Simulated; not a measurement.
# IrRb2F6, PBE: a self-consistent calculation at fixed positions

Program: an electronic-structure code (development build), plane waves with its own PAW datasets. The cell is a known structure type with other elements put in, then strained and with its atoms displaced. It was generated, and needn't be a real material.

## Input

Lengths are in Å, energies in eV and positions fractional. Keys for the starting density, mixing and convergence are left out.

```yaml
crystal:
  lattice:
    - [6.18577, 0.101896, 0.053911]
    - [-3.00464, 5.339531, -0.013248]
    - [0.043256, 0.0127, 4.814888]
  atoms:
    - { symbol: Ir, position: [0.018564, 0.981291, 0.520317] }
    - { symbol: Rb, position: [0.639315, 0.317169, 0.180379] }
    - { symbol: Rb, position: [0.29876, 0.64491, 0.743117] }
    - { symbol: F, position: [0.19484, 0.333427, 0.297396] }
    - { symbol: F, position: [0.702911, 0.867569, 0.256933] }
    - { symbol: F, position: [0.148663, 0.870658, 0.287685] }
    - { symbol: F, position: [0.322864, 0.154413, 0.738936] }
    - { symbol: F, position: [0.873705, 0.727421, 0.745436] }
    - { symbol: F, position: [0.864503, 0.159837, 0.698143] }
kpoints:
  mp_grid: { grid: [4, 4, 4], shift: [0.5, 0.0, 0.0] }
magnetization:
  spin_polarized: false
scf:
  occupations: { method: fermi_dirac }
  lower_state_search: "off"
hamiltonian:
  pseudopotentials: { kind: paw }
  xc: pbe
basis:
  ecutwfc: 420
```

## Result

- Free energy: -23320.6334 eV per cell, -2591.1815 eV per atom (its zero depends on the PAW datasets)
- Energy extrapolated to zero smearing: -23320.5368 eV per cell
- Valence electrons: 77
- k-points at the start of the run: 32
- Spin: not polarised

Electrons near each atom are the smooth valence density's integral over a sphere (radii in Å: Ir 1.40, Rb 1.40, F 0.96). The spheres may overlap, only waves up to 11 Å⁻¹ are summed, and the values aren't ionic charges.

| Atom | Electrons |
|---|---|
| Ir 1 | 17.22 |
| Rb 2 | 7.45 |
| Rb 3 | 7.45 |
| F 4 | 6.66 |
| F 5 | 6.63 |
| F 6 | 6.92 |
| F 7 | 6.70 |
| F 8 | 6.85 |
| F 9 | 6.72 |

Long-wave Fourier components of the smooth valence density, as its integral over the cell times exp(-iG·r), in electrons:

| h k l | d, Å | Re | Im |
|---|---|---|---|
| 1 0 0 | 5.440 | 17.6 | -4.31 |
| 0 1 0 | 5.388 | 18.8 | 0.12 |
| 1 -1 0 | 5.288 | 18.5 | -3.89 |
| 0 0 1 | 4.814 | -17.1 | 2.31 |
| 1 0 1 | 3.638 | -13.7 | 9.07 |
| 0 1 1 | 3.599 | -14.2 | -0.69 |
| 1 -1 1 | 3.583 | -12.0 | -1.42 |
| 0 1 -1 | 3.582 | -12.3 | -2.03 |
| 1 0 -1 | 3.574 | -16.0 | 0.01 |
| 1 -1 -1 | 3.538 | -12.7 | -0.72 |
| 1 1 0 | 3.151 | 8.95 | 7.17 |
| 2 -1 0 | 3.091 | 7.44 | -2.84 |
| 1 -2 0 | 3.063 | 8.53 | -6.40 |
| 2 0 0 | 2.720 | -8.81 | -0.27 |

This state isn't known to be the ground state.
